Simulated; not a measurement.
# FeP, PBE +U: a self-consistent calculation at fixed positions

Program: an electronic-structure code (development build), plane waves with its own PAW datasets. The cell is a known structure type with other elements put in, at an estimated volume. It was generated, and needn't be a real material.

## Input

Lengths are in Å, energies in eV and positions fractional. Keys for the starting density, mixing and convergence are left out.

```yaml
crystal:
  lattice:
    - [0.0, 2.48658577, 2.48658577]
    - [2.48658577, 0.0, 2.48658577]
    - [2.48658577, 2.48658577, 0.0]
  atoms:
    - { symbol: Fe, position: [0.0, 0.0, 0.0], spin: 5.0 }
    - { symbol: P, position: [0.5, 0.5, 0.5] }
kpoints:
  mp_grid: { grid: [6, 6, 6], shift: [0.0, 0.0, 0.0] }
magnetization:
  spin_polarized: true
scf:
  occupations: { method: fermi_dirac }
hamiltonian:
  pseudopotentials: { kind: paw }
  xc: pbe
  hubbard:
    projectors: all-electron-ortho-atomic
    sites: [{ species: Fe, l: d, u_eff: 1.67 }]
basis:
  ecutwfc: 420
```

## Result

- Free energy: -5234.8397 eV per cell, -2617.4199 eV per atom (its zero depends on the PAW datasets)
- Energy extrapolated to zero smearing: -5234.8212 eV per cell
- Valence electrons: 21
- k-points at the start of the run: 112 (the crystal's symmetry wasn't imposed)
- Spin: collinear
- Total spin moment of the cell: about 2.8 μB

Electrons near each atom are the smooth valence density's integral over a sphere (radii in Å: Fe 1.40, P 1.39). The spheres may overlap, only waves up to 11 Å⁻¹ are summed, and the values aren't ionic charges. The spin moments are the program's own, from other spheres that don't overlap.

| Atom | Electrons | Spin moment, μB |
|---|---|---|
| Fe 1 | 15.50 | 2.81 |
| P 2 | 4.58 | -0.10 |

Eigenvalues of the Hubbard occupation matrices (spin up; spin down):

- Fe 1 3d: 0.89 0.89 0.98 0.99 0.99; 0.11 0.16 0.34 0.39 0.89

Long-wave Fourier components of the smooth valence density, as its integral over the cell times exp(-iG·r), in electrons:

| h k l | d, Å | Re | Im |
|---|---|---|---|
| 0 0 1 | 2.871 | 9.52 | 0.00 |
| 0 1 0 | 2.871 | 9.52 | 0.00 |
| 1 0 0 | 2.871 | 9.46 | 0.00 |
| 1 1 1 | 2.871 | 9.46 | 0.00 |
| 0 1 1 | 2.487 | 11.0 | 0.00 |
| 1 0 1 | 2.487 | 11.1 | 0.00 |
| 1 1 0 | 2.487 | 11.1 | 0.00 |
| 0 1 -1 | 1.758 | 7.50 | 0.00 |
| 1 0 -1 | 1.758 | 7.35 | 0.00 |
| 1 1 2 | 1.758 | 7.35 | 0.00 |
| 1 2 1 | 1.758 | 7.35 | 0.00 |
| 1 -1 0 | 1.758 | 7.35 | 0.00 |
| 2 1 1 | 1.758 | 7.23 | 0.00 |
| 0 1 2 | 1.500 | 6.09 | 0.00 |

This state isn't known to be the ground state.
